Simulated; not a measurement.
# Sr2S2Cu2F2Se, PBE: a self-consistent calculation at fixed positions

Program: an electronic-structure code (development build), plane waves with its own PAW datasets. The cell is a crystal's, with a point defect. It was generated, and needn't be a real material.

## Input

Lengths are in Å, energies in eV and positions fractional. Keys for the starting density, mixing and convergence are left out.

```yaml
crystal:
  lattice:
    - [4.141029, -0.003072, -0.022462]
    - [-0.003072, 4.119438, 0.01546]
    - [-0.049166, 0.03384, 9.159507]
  atoms:
    - { symbol: Sr, position: [0.249639, 0.244605, 0.167265] }
    - { symbol: Sr, position: [0.756742, 0.734659, 0.828559] }
    - { symbol: S, position: [0.240178, 0.238547, 0.668243] }
    - { symbol: S, position: [0.760818, 0.751758, 0.335215] }
    - { symbol: Cu, position: [0.233485, 0.75294, 0.002367] }
    - { symbol: Cu, position: [0.760623, 0.25648, 0.002219] }
    - { symbol: F, position: [0.264699, 0.752948, 0.500944] }
    - { symbol: F, position: [0.74513, 0.238591, 0.501976] }
    - { symbol: Se, position: [0.454851, 0.381101, 0.465118] }
kpoints:
  mp_grid: { grid: [4, 5, 2], shift: [0.5, 0.5, 0.0] }
magnetization:
  spin_polarized: false
scf:
  occupations: { method: fermi_dirac, width: 0.0392 }
  lower_state_search: "off"
hamiltonian:
  pseudopotentials: { kind: paw }
  xc: pbe
total_charge: -2
basis:
  ecutwfc: 420
```

## Result

- Free energy: -29197.0290 eV per cell, -3244.1143 eV per atom (its zero depends on the PAW datasets)
- Energy extrapolated to zero smearing: -29197.0214 eV per cell
- Valence electrons: 102
- k-points at the start of the run: 20
- Spin: not polarised

Electrons near each atom are the smooth valence density's integral over a sphere (radii in Å: Sr 1.40, S 1.32, Cu 1.40, F 0.96, Se 1.40). The spheres may overlap, only waves up to 11 Å⁻¹ are summed, and the values aren't ionic charges.

| Atom | Electrons |
|---|---|
| Sr 1 | 8.55 |
| Sr 2 | 8.48 |
| S 3 | 5.62 |
| S 4 | 5.51 |
| Cu 5 | 18.80 |
| Cu 6 | 18.80 |
| F 7 | 6.84 |
| F 8 | 7.41 |
| Se 9 | 18.70 |

Long-wave Fourier components of the smooth valence density, as its integral over the cell times exp(-iG·r), in electrons:

| h k l | d, Å | Re | Im |
|---|---|---|---|
| 0 0 1 | 9.159 | 11.8 | -3.56 |
| 0 0 2 | 4.580 | 46.5 | 4.36 |
| 1 0 0 | 4.141 | -9.31 | -3.69 |
| 0 1 0 | 4.119 | -9.15 | -8.45 |
| 1 0 -1 | 3.788 | 19.4 | 0.62 |
| 0 1 1 | 3.767 | 1.84 | 9.21 |
| 1 0 1 | 3.758 | 10.0 | 6.04 |
| 0 1 -1 | 3.746 | 13.0 | 6.20 |
| 1 0 -2 | 3.088 | 3.80 | 1.51 |
| 0 1 2 | 3.074 | -16.7 | -10.7 |
| 1 0 2 | 3.055 | -19.2 | -7.24 |
| 0 0 3 | 3.053 | 6.21 | -8.18 |
| 0 1 -2 | 3.051 | 2.73 | -2.57 |
| 1 -1 0 | 2.922 | -15.7 | -6.46 |

This state isn't known to be the ground state.
